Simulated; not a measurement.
# BaCaV4O8, a composed functional: a self-consistent calculation at fixed positions

Program: an electronic-structure code (development build), plane waves with its own PAW datasets. The cell is a known structure type with other elements put in, at an estimated volume. It was generated, and needn't be a real material.

## Input

Lengths are in Å, energies in eV and positions fractional. Keys for the starting density, mixing and convergence are left out.

```yaml
crystal:
  lattice:
    - [5.51718023, 0.0, 0.0]
    - [-2.75859062, 4.7780187, 0.0]
    - [0.0, 0.0, 7.85996691]
  atoms:
    - { symbol: Ba, position: [0.0, 0.0, 0.0] }
    - { symbol: Ca, position: [0.0, 0.0, 0.5] }
    - { symbol: V, position: [0.3333, 0.6667, 0.2364] }
    - { symbol: V, position: [0.3333, 0.6667, 0.7636] }
    - { symbol: V, position: [0.6667, 0.3333, 0.7636] }
    - { symbol: V, position: [0.6667, 0.3333, 0.2364] }
    - { symbol: O, position: [0.3333, 0.6667, 0.0] }
    - { symbol: O, position: [0.6667, 0.3333, 0.0] }
    - { symbol: O, position: [0.3297, 0.0, 0.3092] }
    - { symbol: O, position: [0.0, 0.3297, 0.3092] }
    - { symbol: O, position: [0.6703, 0.6703, 0.3092] }
    - { symbol: O, position: [0.0, 0.6703, 0.6908] }
    - { symbol: O, position: [0.6703, 0.0, 0.6908] }
    - { symbol: O, position: [0.3297, 0.3297, 0.6908] }
kpoints:
  mp_grid: { grid: [4, 4, 3], shift: [0.0, 0.0, 0.0] }
magnetization:
  spin_polarized: false
scf:
  occupations: { method: cold, width: 0.1352 }
  lower_state_search: "off"
hamiltonian:
  pseudopotentials: { kind: paw }
  xc: { exchange: { rpbe: 0.65, rpw86: 0.35 }, correlation: pbe }
basis:
  ecutwfc: 420
```

## Result

- Free energy: -24070.6291 eV per cell, -1719.3307 eV per atom (its zero depends on the PAW datasets)
- Energy extrapolated to zero smearing: -24070.6255 eV per cell
- Valence electrons: 120
- k-points at the start of the run: 17
- Spin: not polarised

Electrons near each atom are the smooth valence density's integral over a sphere (radii in Å: Ba 1.40, Ca 1.40, V 1.40, O 0.95). The spheres may overlap, only waves up to 11 Å⁻¹ are summed, and the values aren't ionic charges.

| Atom | Electrons |
|---|---|
| Ba 1 | 7.33 |
| Ca 2 | 8.56 |
| V 3 | 12.93 |
| V 4 | 12.93 |
| V 5 | 12.93 |
| V 6 | 12.93 |
| O 7 | 5.69 |
| O 8 | 5.69 |
| O 9 | 5.69 |
| O 10 | 5.69 |
| O 11 | 5.69 |
| O 12 | 5.69 |
| O 13 | 5.69 |
| O 14 | 5.69 |

Long-wave Fourier components of the smooth valence density, as its integral over the cell times exp(-iG·r), in electrons:

| h k l | d, Å | Re | Im |
|---|---|---|---|
| 0 0 1 | 7.860 | 2.38 | 0.00 |
| 1 -1 0 | 4.778 | -12.3 | 0.00 |
| 0 1 0 | 4.778 | -12.3 | 0.00 |
| 1 0 0 | 4.778 | -12.3 | 0.00 |
| 1 -1 1 | 4.083 | -8.78 | 0.00 |
| 1 -1 -1 | 4.083 | -8.78 | 0.00 |
| 0 1 1 | 4.083 | -8.77 | 0.00 |
| 0 1 -1 | 4.083 | -8.77 | 0.00 |
| 1 0 1 | 4.083 | -8.77 | 0.00 |
| 1 0 -1 | 4.083 | -8.77 | 0.00 |
| 0 0 2 | 3.930 | -38.8 | 0.00 |
| 1 -1 2 | 3.035 | 20.8 | 0.00 |
| 1 -1 -2 | 3.035 | 20.8 | 0.00 |
| 0 1 2 | 3.035 | 20.8 | 0.00 |

This state isn't known to be the ground state.
